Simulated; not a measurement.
# S7SeHo4Cu4, PBE: a self-consistent calculation at fixed positions

Program: an electronic-structure code (development build), plane waves with its own PAW datasets. The cell is a crystal's, with a point defect. It was generated, and needn't be a real material.

## Input

Lengths are in Å, energies in eV and positions fractional. Keys for the starting density, mixing and convergence are left out.

```yaml
crystal:
  lattice:
    - [13.860749, 0.003878, 0.073825]
    - [0.001151, 3.924551, 0.01919]
    - [0.034607, 0.030324, 6.208564]
  atoms:
    - { symbol: S, position: [0.463814, 0.245215, 0.770633] }
    - { symbol: S, position: [0.025308, 0.766267, 0.229139] }
    - { symbol: Se, position: [0.96477, 0.240466, 0.702989] }
    - { symbol: S, position: [0.528986, 0.757648, 0.248837] }
    - { symbol: Ho, position: [0.126924, 0.245976, 0.502517] }
    - { symbol: Ho, position: [0.371602, 0.7743, 0.962713] }
    - { symbol: Ho, position: [0.639272, 0.232911, 0.00083] }
    - { symbol: Ho, position: [0.883231, 0.73269, 0.515469] }
    - { symbol: Cu, position: [0.4487, 0.27198, 0.407859] }
    - { symbol: Cu, position: [0.028876, 0.724408, 0.910161] }
    - { symbol: Cu, position: [0.934227, 0.287914, 0.117525] }
    - { symbol: Cu, position: [0.5379, 0.760375, 0.591098] }
    - { symbol: S, position: [0.291633, 0.298521, 0.198513] }
    - { symbol: S, position: [0.20287, 0.728848, 0.757875] }
    - { symbol: S, position: [0.794938, 0.246959, 0.278815] }
    - { symbol: S, position: [0.709566, 0.753667, 0.788952] }
kpoints:
  mp_grid: { grid: [2, 5, 3], shift: [0.0, 0.0, 0.5] }
magnetization:
  spin_polarized: false
scf:
  occupations: { method: fermi_dirac }
  lower_state_search: "off"
hamiltonian:
  pseudopotentials: { kind: paw }
  xc: pbe
basis:
  ecutwfc: 420
```

## Result

- Free energy: -83569.2227 eV per cell, -5223.0764 eV per atom (its zero depends on the PAW datasets)
- Energy extrapolated to zero smearing: -83567.8871 eV per cell
- Valence electrons: 218
- k-points at the start of the run: 16
- Spin: not polarised

Electrons near each atom are the smooth valence density's integral over a sphere (radii in Å: S 1.32, Se 1.40, Ho 1.40, Cu 1.40). The spheres may overlap, only waves up to 11 Å⁻¹ are summed, and the values aren't ionic charges.

| Atom | Electrons |
|---|---|
| S 1 | 5.54 |
| S 2 | 5.71 |
| Se 3 | 15.47 |
| S 4 | 5.51 |
| Ho 5 | 18.97 |
| Ho 6 | 19.03 |
| Ho 7 | 18.98 |
| Ho 8 | 19.16 |
| Cu 9 | 18.56 |
| Cu 10 | 18.93 |
| Cu 11 | 18.70 |
| Cu 12 | 18.67 |
| S 13 | 5.31 |
| S 14 | 5.35 |
| S 15 | 5.43 |
| S 16 | 5.40 |

Long-wave Fourier components of the smooth valence density, as its integral over the cell times exp(-iG·r), in electrons:

| h k l | d, Å | Re | Im |
|---|---|---|---|
| 1 0 0 | 13.860 | 11.8 | 4.92 |
| 2 0 0 | 6.930 | 66.1 | 14.7 |
| 0 0 1 | 6.208 | -2.78 | 12.7 |
| 1 0 1 | 5.689 | 1.48 | 8.81 |
| 1 0 -1 | 5.643 | -1.89 | -2.55 |
| 2 0 1 | 4.649 | 3.18 | 8.77 |
| 3 0 0 | 4.620 | 9.50 | 9.34 |
| 2 0 -1 | 4.599 | -25.8 | -8.64 |
| 0 1 0 | 3.924 | -4.81 | -8.45 |
| 1 1 0 | 3.776 | -3.96 | -7.99 |
| 1 -1 0 | 3.776 | -11.3 | 7.68 |
| 3 0 1 | 3.726 | 75.1 | 10.1 |
| 3 0 -1 | 3.687 | 77.5 | -9.95 |
| 4 0 0 | 3.465 | -13.8 | 22.9 |

This state isn't known to be the ground state.
